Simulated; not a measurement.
# Ru2PrGe2, PBE: a self-consistent calculation at fixed positions

Program: an electronic-structure code (development build), plane waves with its own PAW datasets. The cell is strained, with displaced atoms. It was generated, and needn't be a real material.

## Input

Lengths are in Å, energies in eV and positions fractional. Keys for the starting density, mixing and convergence are left out.

```yaml
crystal:
  lattice:
    - [-0.002301, 4.2999, 0.035781]
    - [4.317979, -0.002301, -0.019831]
    - [2.18115, 2.10674, -5.045347]
  atoms:
    - { symbol: Ru, position: [0.736853, 0.249418, 0.506951] }
    - { symbol: Ru, position: [0.261258, 0.759032, 0.466358] }
    - { symbol: Pr, position: [0.980062, 0.031274, 0.008297] }
    - { symbol: Ge, position: [0.391173, 0.422991, 0.261903] }
    - { symbol: Ge, position: [0.560803, 0.603432, 0.771835] }
kpoints:
  mp_grid: { grid: [5, 5, 4], shift: [0.5, 0.0, 0.0] }
magnetization:
  spin_polarized: false
scf:
  occupations: { method: fermi_dirac }
  lower_state_search: "off"
hamiltonian:
  pseudopotentials: { kind: paw }
  xc: pbe
basis:
  ecutwfc: 420
```

## Result

- Free energy: -27283.4837 eV per cell, -5456.6967 eV per atom (its zero depends on the PAW datasets)
- Energy extrapolated to zero smearing: -27283.2660 eV per cell
- Valence electrons: 73
- k-points at the start of the run: 51
- Spin: not polarised

Electrons near each atom are the smooth valence density's integral over a sphere (radii in Å: Ru 1.40, Pr 1.40, Ge 1.40). The spheres may overlap, only waves up to 11 Å⁻¹ are summed, and the values aren't ionic charges.

| Atom | Electrons |
|---|---|
| Ru 1 | 15.20 |
| Ru 2 | 15.31 |
| Pr 3 | 10.39 |
| Ge 4 | 13.67 |
| Ge 5 | 13.23 |

Long-wave Fourier components of the smooth valence density, as its integral over the cell times exp(-iG·r), in electrons:

| h k l | d, Å | Re | Im |
|---|---|---|---|
| 0 0 1 | 5.053 | -16.3 | -2.79 |
| 0 1 1 | 3.984 | -2.39 | 0.54 |
| 1 0 0 | 3.980 | -13.1 | -1.91 |
| 0 1 0 | 3.957 | -10.3 | 0.02 |
| 1 0 1 | 3.933 | -5.35 | -0.08 |
| 1 -1 0 | 3.048 | 4.75 | 5.73 |
| 1 1 1 | 3.045 | 3.68 | -2.66 |
| 1 0 -1 | 2.673 | 16.4 | 2.74 |
| 0 1 2 | 2.668 | 14.5 | -6.16 |
| 0 1 -1 | 2.644 | 11.0 | -0.17 |
| 1 -1 -1 | 2.631 | 21.9 | 1.14 |
| 1 0 2 | 2.630 | 22.2 | -0.31 |
| 1 1 0 | 2.614 | 29.1 | -0.09 |
| 1 1 2 | 2.602 | 13.7 | 2.70 |

This state isn't known to be the ground state.
